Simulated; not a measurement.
# Te4PbAl2, a composed functional: a self-consistent calculation at fixed positions

Program: an electronic-structure code (development build), plane waves with its own PAW datasets. The cell is a known structure type with other elements put in, at an estimated volume. It was generated, and needn't be a real material.

## Input

Lengths are in Å, energies in eV and positions fractional. Keys for the starting density, mixing and convergence are left out.

```yaml
crystal:
  lattice:
    - [0.0, 6.119355, 0.0]
    - [6.119355, 0.0, 0.0]
    - [3.059678, 3.059678, -6.21505]
  atoms:
    - { symbol: Te, position: [0.375, 0.375, 0.75] }
    - { symbol: Te, position: [0.625, 0.125, 0.25] }
    - { symbol: Te, position: [0.875, 0.875, 0.75] }
    - { symbol: Te, position: [0.125, 0.625, 0.25] }
    - { symbol: Pb, position: [0.0, 0.0, 0.0] }
    - { symbol: Al, position: [0.75, 0.25, 0.5] }
    - { symbol: Al, position: [0.5, 0.5, 0.0] }
kpoints:
  mp_grid: { grid: [4, 4, 3], shift: [0.0, 0.0, 0.5] }
magnetization:
  spin_polarized: false
scf:
  occupations: { method: fermi_dirac }
  lower_state_search: "off"
hamiltonian:
  pseudopotentials: { kind: paw }
  xc: { exchange: b88, correlation: none }
basis:
  ecutwfc: 420
```

## Result

- Free energy: -40563.6657 eV per cell, -5794.8094 eV per atom (its zero depends on the PAW datasets)
- Energy extrapolated to zero smearing: -40563.6465 eV per cell
- Valence electrons: 84
- k-points at the start of the run: 26
- Spin: not polarised

Electrons near each atom are the smooth valence density's integral over a sphere (radii in Å: Te 1.40, Pb 1.40, Al 1.40). The spheres may overlap, only waves up to 11 Å⁻¹ are summed, and the values aren't ionic charges.

| Atom | Electrons |
|---|---|
| Te 1 | 14.27 |
| Te 2 | 14.27 |
| Te 3 | 14.27 |
| Te 4 | 14.27 |
| Pb 5 | 12.39 |
| Al 6 | 2.01 |
| Al 7 | 2.02 |

Long-wave Fourier components of the smooth valence density, as its integral over the cell times exp(-iG·r), in electrons:

| h k l | d, Å | Re | Im |
|---|---|---|---|
| 0 0 1 | 6.215 | 11.7 | 0.00 |
| 0 1 0 | 5.490 | 9.44 | -1.68 |
| 0 1 1 | 5.490 | 9.44 | 1.68 |
| 1 0 0 | 5.490 | 9.44 | 1.68 |
| 1 0 1 | 5.490 | 9.44 | -1.68 |
| 1 1 1 | 4.327 | 9.88 | 0.00 |
| 1 -1 0 | 4.327 | 9.88 | 0.00 |
| 1 -1 -1 | 3.551 | 10.4 | -43.1 |
| 1 -1 1 | 3.551 | 10.4 | 43.1 |
| 1 1 0 | 3.551 | 10.4 | 43.1 |
| 1 1 2 | 3.551 | 10.4 | -43.1 |
| 1 0 -1 | 3.431 | 7.80 | -0.59 |
| 0 1 2 | 3.431 | 7.80 | -0.59 |
| 0 1 -1 | 3.431 | 7.80 | 0.59 |

This state isn't known to be the ground state.
